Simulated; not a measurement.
# Rb2F2Li8Gd4, a composed functional: a self-consistent calculation at fixed positions

Program: an electronic-structure code (development build), plane waves with its own PAW datasets. The cell is a known structure type with other elements put in, at an estimated volume. It was generated, and needn't be a real material.

## Input

Lengths are in Å, energies in eV and positions fractional. Keys for the starting density, mixing and convergence are left out.

```yaml
crystal:
  lattice:
    - [3.733733, 0.0, 0.0]
    - [1.866866, -6.389508, 0.0]
    - [0.0, 0.0, -12.942494]
  atoms:
    - { symbol: Rb, position: [0.10992, 0.78016, 0.75] }
    - { symbol: Rb, position: [0.89008, 0.21984, 0.25] }
    - { symbol: F, position: [0.83736, 0.32528, 0.75] }
    - { symbol: F, position: [0.16264, 0.67472, 0.25] }
    - { symbol: Li, position: [0.0, 0.0, 0.0] }
    - { symbol: Li, position: [0.0, 0.0, 0.5] }
    - { symbol: Gd, position: [0.36565, 0.2687, 0.93689] }
    - { symbol: Gd, position: [0.63435, 0.7313, 0.43689] }
    - { symbol: Gd, position: [0.63435, 0.7313, 0.06311] }
    - { symbol: Gd, position: [0.36565, 0.2687, 0.56311] }
    - { symbol: Li, position: [0.43027, 0.13946, 0.75] }
    - { symbol: Li, position: [0.56973, 0.86054, 0.25] }
    - { symbol: Li, position: [0.26354, 0.47292, 0.38928] }
    - { symbol: Li, position: [0.73646, 0.52708, 0.88928] }
    - { symbol: Li, position: [0.73646, 0.52708, 0.61072] }
    - { symbol: Li, position: [0.26354, 0.47292, 0.11072] }
kpoints:
  mp_grid: { grid: [5, 3, 2], shift: [0.0, 0.5, 0.5] }
magnetization:
  spin_polarized: false
scf:
  occupations: { method: gaussian, width: 0.0159 }
  lower_state_search: "off"
hamiltonian:
  pseudopotentials: { kind: paw }
  xc: { exchange: pbe, correlation: lda }
basis:
  ecutwfc: 420
```

## Result

- Free energy: -47497.8613 eV per cell, -2968.6163 eV per atom (its zero depends on the PAW datasets)
- Energy extrapolated to zero smearing: -47497.8597 eV per cell
- Valence electrons: 128
- k-points at the start of the run: 8
- Spin: not polarised

Electrons near each atom are the smooth valence density's integral over a sphere (radii in Å: Rb 1.40, F 0.96, Li 1.40, Gd 1.40). The spheres may overlap, only waves up to 11 Å⁻¹ are summed, and the values aren't ionic charges.

| Atom | Electrons |
|---|---|
| Rb 1 | 7.55 |
| Rb 2 | 7.55 |
| F 3 | 6.68 |
| F 4 | 6.68 |
| Li 5 | 2.92 |
| Li 6 | 2.92 |
| Gd 7 | 16.12 |
| Gd 8 | 16.12 |
| Gd 9 | 16.12 |
| Gd 10 | 16.12 |
| Li 11 | 2.78 |
| Li 12 | 2.78 |
| Li 13 | 2.93 |
| Li 14 | 2.93 |
| Li 15 | 2.93 |
| Li 16 | 2.93 |

Long-wave Fourier components of the smooth valence density, as its integral over the cell times exp(-iG·r), in electrons:

| h k l | d, Å | Re | Im |
|---|---|---|---|
| 0 0 2 | 6.471 | 18.6 | 0.00 |
| 0 1 0 | 6.389 | -12.2 | 0.00 |
| 0 1 1 | 5.729 | 23.7 | 0.00 |
| 0 1 -1 | 5.729 | -23.7 | 0.00 |
| 0 1 2 | 4.547 | -1.32 | 0.00 |
| 0 1 -2 | 4.547 | -1.32 | 0.00 |
| 1 0 0 | 3.584 | -18.2 | 0.00 |
| 1 1 0 | 3.584 | -18.2 | 0.00 |
| 0 1 3 | 3.575 | 39.5 | 0.00 |
| 0 1 -3 | 3.575 | -39.5 | 0.00 |
| 1 0 1 | 3.454 | 6.68 | 0.00 |
| 1 0 -1 | 3.454 | -6.68 | 0.00 |
| 1 1 1 | 3.454 | -6.68 | 0.00 |
| 1 1 -1 | 3.454 | 6.68 | 0.00 |

A later search on this cell and these settings reached a state 2.7 meV per atom lower, so the state above isn't the ground state.
